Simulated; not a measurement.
# P8Rb4C2, r2SCAN: a self-consistent calculation at fixed positions

Program: an electronic-structure code (development build), plane waves with its own PAW datasets. The cell is a crystal's, with a point defect. It was generated, and needn't be a real material.

## Input

Lengths are in Å, energies in eV and positions fractional. Keys for the starting density, mixing and convergence are left out.

```yaml
crystal:
  lattice:
    - [-0.00637, 6.683867, 0.002425]
    - [6.833481, -3.34844, -0.001935]
    - [3.6399, -0.006195, -7.520449]
  atoms:
    - { symbol: P, position: [0.066979, 0.177778, 0.668859] }
    - { symbol: P, position: [0.911789, 0.791216, 0.348239] }
    - { symbol: Rb, position: [0.532319, 0.045133, 0.767395] }
    - { symbol: Rb, position: [0.499895, 0.970806, 0.242655] }
    - { symbol: C, position: [0.371199, 0.278886, 0.914493] }
    - { symbol: P, position: [0.076986, 0.71806, 0.090913] }
    - { symbol: P, position: [0.624624, 0.737685, 0.066828] }
    - { symbol: P, position: [0.886566, 0.258055, 0.948566] }
    - { symbol: P, position: [0.341845, 0.699117, 0.604835] }
    - { symbol: P, position: [0.670205, 0.31177, 0.380267] }
    - { symbol: P, position: [0.150503, 0.312012, 0.800365] }
    - { symbol: C, position: [0.855362, 0.678277, 0.213891] }
    - { symbol: Rb, position: [0.869095, 0.691881, 0.73396] }
    - { symbol: Rb, position: [0.123128, 0.328093, 0.256888] }
kpoints:
  mp_grid: { grid: [3, 3, 3], shift: [0.0, 0.0, 0.0] }
magnetization:
  spin_polarized: false
scf:
  occupations: { method: fermi_dirac }
  lower_state_search: "off"
hamiltonian:
  pseudopotentials: { kind: paw }
  xc: r2scan
basis:
  ecutwfc: 500
```

## Result

- Free energy: -19673.5810 eV per cell, -1405.2558 eV per atom (its zero depends on the PAW datasets)
- Energy extrapolated to zero smearing: -19673.4204 eV per cell
- Valence electrons: 84
- k-points at the start of the run: 14
- Spin: not polarised

Electrons near each atom are the smooth valence density's integral over a sphere (radii in Å: P 1.39, Rb 1.40, C 1.06). The spheres may overlap, only waves up to 11 Å⁻¹ are summed, and the values aren't ionic charges.

| Atom | Electrons |
|---|---|
| P 1 | 5.06 |
| P 2 | 4.85 |
| Rb 3 | 7.56 |
| Rb 4 | 7.60 |
| C 5 | 3.38 |
| P 6 | 4.85 |
| P 7 | 4.19 |
| P 8 | 4.70 |
| P 9 | 4.17 |
| P 10 | 4.09 |
| P 11 | 6.18 |
| C 12 | 4.34 |
| Rb 13 | 7.53 |
| Rb 14 | 7.55 |

Long-wave Fourier components of the smooth valence density, as its integral over the cell times exp(-iG·r), in electrons:

| h k l | d, Å | Re | Im |
|---|---|---|---|
| 0 0 1 | 7.520 | 5.86 | -0.38 |
| 0 1 1 | 6.288 | 4.60 | 0.12 |
| 0 1 0 | 6.148 | 3.06 | -0.21 |
| 1 -1 0 | 5.876 | -3.76 | 1.60 |
| 1 0 0 | 5.869 | 4.11 | 2.78 |
| 1 -1 -1 | 5.185 | 0.37 | -1.33 |
| 1 0 1 | 5.176 | 1.55 | -0.24 |
| 1 -1 1 | 4.222 | 1.47 | 3.17 |
| 1 0 -1 | 4.221 | -1.59 | 0.99 |
| 0 1 2 | 4.100 | 7.83 | 0.64 |
| 0 1 -1 | 3.984 | -3.50 | -3.06 |
| 0 0 2 | 3.760 | -20.6 | 0.33 |
| 1 -2 -1 | 3.748 | -1.99 | -0.55 |
| 1 1 1 | 3.741 | -6.58 | 1.96 |

This state isn't known to be the ground state.
